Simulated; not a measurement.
# F9Rb3Ca3, r2SCAN: a self-consistent calculation at fixed positions

Program: an electronic-structure code (development build), plane waves with its own PAW datasets. The cell is a slab in vacuum. It was generated, and needn't be a real material.

## Input

Lengths are in Å, energies in eV and positions fractional. Keys for the starting density, mixing and convergence are left out.

```yaml
crystal:
  lattice:
    - [4.502079, 0.0, 0.0]
    - [-0.098248, -4.48914, 0.0]
    - [0.0, 0.0, 28.68355922]
  atoms:
    - { symbol: F, position: [0.485199, 0.010006, 0.296337] }
    - { symbol: F, position: [0.48411, 0.028198, 0.45758098] }
    - { symbol: F, position: [0.47174, 0.04695, 0.61927254] }
    - { symbol: F, position: [0.967548, 0.525782, 0.29703475] }
    - { symbol: F, position: [0.981505, 0.527649, 0.45540702] }
    - { symbol: F, position: [0.012739, 0.554722, 0.62000466] }
    - { symbol: F, position: [0.488446, 0.546472, 0.37858627] }
    - { symbol: F, position: [0.520201, 0.513897, 0.53801755] }
    - { symbol: F, position: [0.527247, 0.553829, 0.69932307] }
    - { symbol: Rb, position: [0.972519, 0.989853, 0.37781339] }
    - { symbol: Rb, position: [0.994203, 0.035188, 0.53814383] }
    - { symbol: Rb, position: [0.01277, 0.041715, 0.703663] }
    - { symbol: Ca, position: [0.477287, 0.477829, 0.29948445] }
    - { symbol: Ca, position: [0.553315, 0.500874, 0.46205199] }
    - { symbol: Ca, position: [0.502942, 0.559903, 0.62106846] }
kpoints:
  mp_grid: { grid: [4, 4, 1], shift: [0.0, 0.5, 0.0] }
magnetization:
  spin_polarized: false
scf:
  occupations: { method: fermi_dirac }
  lower_state_search: "off"
hamiltonian:
  pseudopotentials: { kind: paw }
  xc: r2scan
efield:
  axis: 3
  dipole_correction: true
basis:
  ecutwfc: 500
```

## Result

- Free energy: -22614.2648 eV per cell, -1507.6177 eV per atom (its zero depends on the PAW datasets)
- Energy extrapolated to zero smearing: -22614.2648 eV per cell
- Valence electrons: 120
- k-points at the start of the run: 8
- Spin: not polarised

Electrons near each atom are the smooth valence density's integral over a sphere (radii in Å: F 0.96, Rb 1.40, Ca 1.40). The spheres may overlap, only waves up to 11 Å⁻¹ are summed, and the values aren't ionic charges.

| Atom | Electrons |
|---|---|
| F 1 | 6.74 |
| F 2 | 6.74 |
| F 3 | 6.74 |
| F 4 | 6.73 |
| F 5 | 6.77 |
| F 6 | 6.74 |
| F 7 | 6.72 |
| F 8 | 6.73 |
| F 9 | 6.70 |
| Rb 10 | 7.44 |
| Rb 11 | 7.44 |
| Rb 12 | 7.43 |
| Ca 13 | 8.56 |
| Ca 14 | 8.84 |
| Ca 15 | 8.60 |

Long-wave Fourier components of the smooth valence density, as the integral over the cell of the density times exp(-iG·r), in electrons:

| h k l | d, Å | Re | Im |
|---|---|---|---|
| 0 0 1 | 28.684 | -79.3 | -4.68 |
| 0 0 2 | 14.342 | 4.09 | 0.97 |
| 0 0 3 | 9.561 | 27.2 | 5.26 |
| 0 0 4 | 7.171 | -3.94 | -1.36 |
| 0 0 5 | 5.737 | -18.0 | -12.9 |
| 0 0 6 | 4.781 | 4.53 | 22.8 |
| 1 0 0 | 4.501 | -22.6 | 2.91 |
| 0 1 0 | 4.489 | -22.0 | 4.74 |
| 1 0 1 | 4.447 | 16.1 | 0.47 |
| 1 0 -1 | 4.447 | 14.2 | -6.07 |
| 0 1 1 | 4.435 | 13.7 | 0.32 |
| 0 1 -1 | 4.435 | 16.1 | -6.61 |
| 1 0 2 | 4.295 | -3.16 | 2.82 |
| 1 0 -2 | 4.295 | 1.13 | 2.54 |

This state isn't known to be the ground state.
